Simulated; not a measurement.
# C2H4Cl2F2Pt, r2SCAN: a self-consistent calculation at fixed positions

Program: an electronic-structure code (development build), plane waves with its own PAW datasets. The cell is a crystal's, with a point defect. It was generated, and needn't be a real material.

## Input

Lengths are in Å, energies in eV and positions fractional. Keys for the starting density, mixing and convergence are left out.

```yaml
crystal:
  lattice:
    - [7.129477, -0.000107, -0.004177]
    - [-6.5e-05, 4.331679, 0.003089]
    - [-1.655336, 0.003577, 5.004571]
  atoms:
    - { symbol: C, position: [0.204631, 0.835634, 0.349709] }
    - { symbol: C, position: [0.828982, 0.366522, 0.643321] }
    - { symbol: H, position: [0.154193, 0.593728, 0.288478] }
    - { symbol: H, position: [0.845601, 0.118817, 0.698339] }
    - { symbol: H, position: [0.290665, 0.885126, 0.561847] }
    - { symbol: H, position: [0.73447, 0.398744, 0.440281] }
    - { symbol: Cl, position: [0.350208, 0.98401, 0.172714] }
    - { symbol: Cl, position: [0.639033, 0.498024, 0.820758] }
    - { symbol: F, position: [0.01984, 0.036044, 0.30288] }
    - { symbol: F, position: [0.989315, 0.519242, 0.736057] }
    - { symbol: Pt, position: [0.177493, 0.256611, 0.583208] }
kpoints:
  mp_grid: { grid: [3, 4, 4], shift: [0.0, 0.5, 0.0] }
magnetization:
  spin_polarized: false
scf:
  occupations: { method: fermi_dirac, width: 0.0395 }
  lower_state_search: "off"
hamiltonian:
  pseudopotentials: { kind: paw }
  xc: r2scan
total_charge: 1
basis:
  ecutwfc: 500
```

## Result

- Free energy: -16886.4249 eV per cell, -1535.1295 eV per atom (its zero depends on the PAW datasets)
- Energy extrapolated to zero smearing: -16886.4099 eV per cell
- Valence electrons: 57
- k-points at the start of the run: 24
- Spin: not polarised

Electrons near each atom are the smooth valence density's integral over a sphere (radii in Å: C 1.06, H 0.66, Cl 1.28, F 0.96, Pt 1.40). The spheres may overlap, only waves up to 11 Å⁻¹ are summed, and the values aren't ionic charges.

| Atom | Electrons |
|---|---|
| C 1 | 4.37 |
| C 2 | 4.94 |
| H 3 | 0.83 |
| H 4 | 0.86 |
| H 5 | 0.87 |
| H 6 | 0.88 |
| Cl 7 | 6.34 |
| Cl 8 | 6.15 |
| F 9 | 6.85 |
| F 10 | 6.96 |
| Pt 11 | 17.23 |

Long-wave Fourier components of the smooth valence density, as its integral over the cell times exp(-iG·r), in electrons:

| h k l | d, Å | Re | Im |
|---|---|---|---|
| 1 0 0 | 6.768 | 16.0 | -15.1 |
| 0 0 1 | 5.004 | -16.3 | 7.72 |
| 1 0 -1 | 4.811 | -5.07 | 7.72 |
| 0 1 0 | 4.332 | -1.23 | -13.8 |
| 1 1 0 | 3.649 | -6.25 | -17.2 |
| 1 -1 0 | 3.648 | 5.08 | -3.55 |
| 1 0 1 | 3.528 | -16.2 | 12.7 |
| 2 0 0 | 3.384 | -3.51 | -9.43 |
| 2 0 -1 | 3.331 | 0.78 | 9.88 |
| 0 1 1 | 3.277 | 7.54 | -7.69 |
| 0 1 -1 | 3.273 | -8.27 | 28.9 |
| 1 -1 -1 | 3.221 | -4.61 | -4.36 |
| 1 1 -1 | 3.217 | 3.57 | 16.5 |
| 1 1 1 | 2.737 | 6.16 | -7.44 |

This state isn't known to be the ground state.
